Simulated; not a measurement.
# B8Mo2Th2, a composed functional: a self-consistent calculation at fixed positions

Program: an electronic-structure code (development build), plane waves with its own PAW datasets. The cell is strained, with displaced atoms. It was generated, and needn't be a real material.

## Input

Lengths are in Å, energies in eV and positions fractional. Keys for the starting density, mixing and convergence are left out.

```yaml
crystal:
  lattice:
    - [3.70044, 5.08493, 0.132426]
    - [3.538714, -4.959659, -0.151166]
    - [0.009446, -0.110729, -3.807457]
  atoms:
    - { symbol: B, position: [0.379938, 0.373095, 0.478132] }
    - { symbol: B, position: [0.623433, 0.629497, 0.499965] }
    - { symbol: Mo, position: [0.191685, 0.174573, 0.024821] }
    - { symbol: Mo, position: [0.817137, 0.826249, 0.997659] }
    - { symbol: B, position: [0.100075, 0.885086, 0.522993] }
    - { symbol: B, position: [0.89952, 0.086895, 0.507191] }
    - { symbol: B, position: [0.394021, 0.071774, 0.511871] }
    - { symbol: B, position: [0.608102, 0.929125, 0.481866] }
    - { symbol: B, position: [0.073066, 0.390586, 0.49098] }
    - { symbol: B, position: [0.927855, 0.611638, 0.537265] }
    - { symbol: Th, position: [0.31148, 0.698245, 0.003056] }
    - { symbol: Th, position: [0.721542, 0.325812, 0.028495] }
kpoints:
  mp_grid: { grid: [3, 3, 5], shift: [0.5, 0.5, 0.0] }
magnetization:
  spin_polarized: false
scf:
  occupations: { method: fermi_dirac }
  lower_state_search: "off"
hamiltonian:
  pseudopotentials: { kind: paw }
  xc:
    exchange: { pbe: { weight: 1.0, kappa: 0.764, mu: 0.2705 } }
    correlation: lda
basis:
  ecutwfc: 420
```

## Result

- Free energy: -38235.8980 eV per cell, -3186.3248 eV per atom (its zero depends on the PAW datasets)
- Energy extrapolated to zero smearing: -38235.8123 eV per cell
- Valence electrons: 76
- k-points at the start of the run: 23
- Spin: not polarised

Electrons near each atom are the smooth valence density's integral over a sphere (radii in Å: B 1.15, Mo 1.40, Th 1.40). The spheres may overlap, only waves up to 11 Å⁻¹ are summed, and the values aren't ionic charges.

| Atom | Electrons |
|---|---|
| B 1 | 3.17 |
| B 2 | 3.18 |
| Mo 3 | 12.88 |
| Mo 4 | 12.96 |
| B 5 | 3.23 |
| B 6 | 3.17 |
| B 7 | 3.14 |
| B 8 | 3.21 |
| B 9 | 3.09 |
| B 10 | 3.27 |
| Th 11 | 8.79 |
| Th 12 | 8.79 |

Long-wave Fourier components of the smooth valence density, as its integral over the cell times exp(-iG·r), in electrons:

| h k l | d, Å | Re | Im |
|---|---|---|---|
| 1 0 0 | 5.964 | 5.23 | 0.32 |
| 0 1 0 | 5.776 | 5.23 | 0.89 |
| 1 -1 0 | 5.014 | 12.2 | -0.34 |
| 0 0 1 | 3.803 | 15.4 | -2.16 |
| 1 1 0 | 3.618 | -4.83 | -1.18 |
| 1 0 -1 | 3.249 | 4.01 | -0.43 |
| 0 1 1 | 3.234 | 1.00 | 0.16 |
| 1 0 1 | 3.165 | 2.58 | 0.55 |
| 0 1 -1 | 3.122 | 5.69 | 0.18 |
| 1 -1 -1 | 3.117 | 7.90 | 0.59 |
| 2 -1 0 | 3.074 | 7.60 | -1.04 |
| 1 -2 0 | 2.996 | 11.2 | 0.30 |
| 2 0 0 | 2.982 | -13.7 | 1.95 |
| 1 -1 1 | 2.950 | 8.42 | -0.83 |

This state isn't known to be the ground state.
